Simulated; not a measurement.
# As2K6, PBE: a self-consistent calculation at fixed positions

Program: an electronic-structure code (development build), plane waves with its own PAW datasets. The cell is a known structure type with other elements put in, at an estimated volume. It was generated, and needn't be a real material.

## Input

Lengths are in Å, energies in eV and positions fractional. Keys for the starting density, mixing and convergence are left out.

```yaml
crystal:
  lattice:
    - [5.582245, 0.0, 0.0]
    - [-2.791123, 4.834369, 0.0]
    - [0.0, 0.0, 9.752322]
  atoms:
    - { symbol: As, position: [0.3333, 0.6667, 0.25] }
    - { symbol: As, position: [0.6666, 0.3333, 0.75] }
    - { symbol: K, position: [0.0, 0.0, 0.25] }
    - { symbol: K, position: [0.0, 0.0, 0.75] }
    - { symbol: K, position: [0.3333, 0.6667, 0.5833] }
    - { symbol: K, position: [0.6666, 0.3333, 0.0833] }
    - { symbol: K, position: [0.3333, 0.6667, 0.9167] }
    - { symbol: K, position: [0.6667, 0.3334, 0.4167] }
kpoints:
  mp_grid: { grid: [4, 4, 2], shift: [0.0, 0.0, 0.0] }
magnetization:
  spin_polarized: false
scf:
  occupations: { method: fermi_dirac }
  lower_state_search: "off"
hamiltonian:
  pseudopotentials: { kind: paw }
  xc: pbe
basis:
  ecutwfc: 420
```

## Result

- Free energy: -18941.2877 eV per cell, -2367.6610 eV per atom (its zero depends on the PAW datasets)
- Energy extrapolated to zero smearing: -18941.2752 eV per cell
- Valence electrons: 84
- k-points at the start of the run: 20
- Spin: not polarised

Electrons near each atom are the smooth valence density's integral over a sphere (radii in Å: As 1.40, K 1.40). The spheres may overlap, only waves up to 11 Å⁻¹ are summed, and the values aren't ionic charges.

| Atom | Electrons |
|---|---|
| As 1 | 13.96 |
| As 2 | 13.96 |
| K 3 | 7.89 |
| K 4 | 7.89 |
| K 5 | 7.87 |
| K 6 | 7.87 |
| K 7 | 7.87 |
| K 8 | 7.87 |

Long-wave Fourier components of the smooth valence density, as its integral over the cell times exp(-iG·r), in electrons:

| h k l | d, Å | Re | Im |
|---|---|---|---|
| 0 0 2 | 4.876 | -26.2 | 0.00 |
| 0 1 0 | 4.834 | -13.1 | 0.00 |
| 1 -1 0 | 4.834 | -13.1 | -0.01 |
| 1 0 0 | 4.834 | -13.1 | -0.01 |
| 0 1 1 | 4.331 | 10.3 | 0.00 |
| 0 1 -1 | 4.331 | -10.3 | 0.00 |
| 1 -1 1 | 4.331 | 10.3 | 0.00 |
| 1 -1 -1 | 4.331 | -10.3 | 0.00 |
| 1 0 1 | 4.331 | -10.3 | -0.01 |
| 1 0 -1 | 4.331 | 10.3 | 0.00 |
| 0 1 2 | 3.433 | -6.00 | 0.00 |
| 0 1 -2 | 3.433 | -6.00 | 0.00 |
| 1 -1 2 | 3.433 | -6.00 | 0.00 |
| 1 -1 -2 | 3.433 | -6.00 | 0.00 |

This state isn't known to be the ground state.
